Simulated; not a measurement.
# Ca4Si4Mg4, a composed functional: a self-consistent calculation at fixed positions

Program: an electronic-structure code (development build), plane waves with its own PAW datasets. The cell is strained, with displaced atoms. It was generated, and needn't be a real material.

## Input

Lengths are in Å, energies in eV and positions fractional. Keys for the starting density, mixing and convergence are left out.

```yaml
crystal:
  lattice:
    - [7.660803, -0.001583, -0.027662]
    - [-0.000938, 4.580245, 0.005921]
    - [-0.030769, 0.011121, 8.436194]
  atoms:
    - { symbol: Ca, position: [0.047, 0.267739, 0.671926] }
    - { symbol: Ca, position: [0.497165, 0.780937, 0.221074] }
    - { symbol: Ca, position: [0.515602, 0.241136, 0.817405] }
    - { symbol: Ca, position: [0.995893, 0.79261, 0.321207] }
    - { symbol: Si, position: [0.230799, 0.171154, 0.42046] }
    - { symbol: Si, position: [0.238196, 0.724665, 0.862183] }
    - { symbol: Si, position: [0.752477, 0.236708, 0.118036] }
    - { symbol: Si, position: [0.758015, 0.692707, 0.617328] }
    - { symbol: Mg, position: [0.121943, 0.285996, 0.086031] }
    - { symbol: Mg, position: [0.350194, 0.784843, 0.569423] }
    - { symbol: Mg, position: [0.662388, 0.205272, 0.462175] }
    - { symbol: Mg, position: [0.892295, 0.757164, 0.94686] }
kpoints:
  mp_grid: { grid: [3, 4, 2], shift: [0.0, 0.5, 0.5] }
magnetization:
  spin_polarized: false
scf:
  occupations: { method: fermi_dirac }
  lower_state_search: "off"
hamiltonian:
  pseudopotentials: { kind: paw }
  xc: { exchange: { b88: 0.33, rpbe: 0.67 }, correlation: lyp }
basis:
  ecutwfc: 420
```

## Result

- Free energy: -17559.8664 eV per cell, -1463.3222 eV per atom (its zero depends on the PAW datasets)
- Energy extrapolated to zero smearing: -17559.8550 eV per cell
- Valence electrons: 96
- k-points at the start of the run: 12
- Spin: not polarised

Electrons near each atom are the smooth valence density's integral over a sphere (radii in Å: Ca 1.40, Si 1.40, Mg 1.40). The spheres may overlap, only waves up to 11 Å⁻¹ are summed, and the values aren't ionic charges.

| Atom | Electrons |
|---|---|
| Ca 1 | 8.55 |
| Ca 2 | 8.40 |
| Ca 3 | 8.41 |
| Ca 4 | 8.53 |
| Si 5 | 3.41 |
| Si 6 | 3.21 |
| Si 7 | 3.17 |
| Si 8 | 3.19 |
| Mg 9 | 8.87 |
| Mg 10 | 9.10 |
| Mg 11 | 8.94 |
| Mg 12 | 8.90 |

Long-wave Fourier components of the smooth valence density, as the integral over the cell of the density times exp(-iG·r), in electrons:

| h k l | d, Å | Re | Im |
|---|---|---|---|
| 0 0 1 | 8.436 | -4.39 | 0.20 |
| 1 0 0 | 7.661 | 4.20 | -1.82 |
| 1 0 -1 | 5.692 | 6.66 | 3.06 |
| 1 0 1 | 5.651 | 10.9 | -0.78 |
| 0 1 0 | 4.580 | 5.80 | 0.10 |
| 0 0 2 | 4.218 | 4.30 | -2.53 |
| 0 1 1 | 4.030 | 2.50 | -3.54 |
| 0 1 -1 | 4.021 | -13.4 | 3.52 |
| 1 -1 0 | 3.932 | -5.09 | 0.75 |
| 1 1 0 | 3.930 | -2.32 | 1.15 |
| 2 0 0 | 3.830 | 13.6 | -4.72 |
| 1 0 -2 | 3.706 | 14.3 | 5.41 |
| 1 0 2 | 3.684 | -6.79 | 1.37 |
| 1 -1 -1 | 3.572 | 10.1 | 0.63 |

This state isn't known to be the ground state.
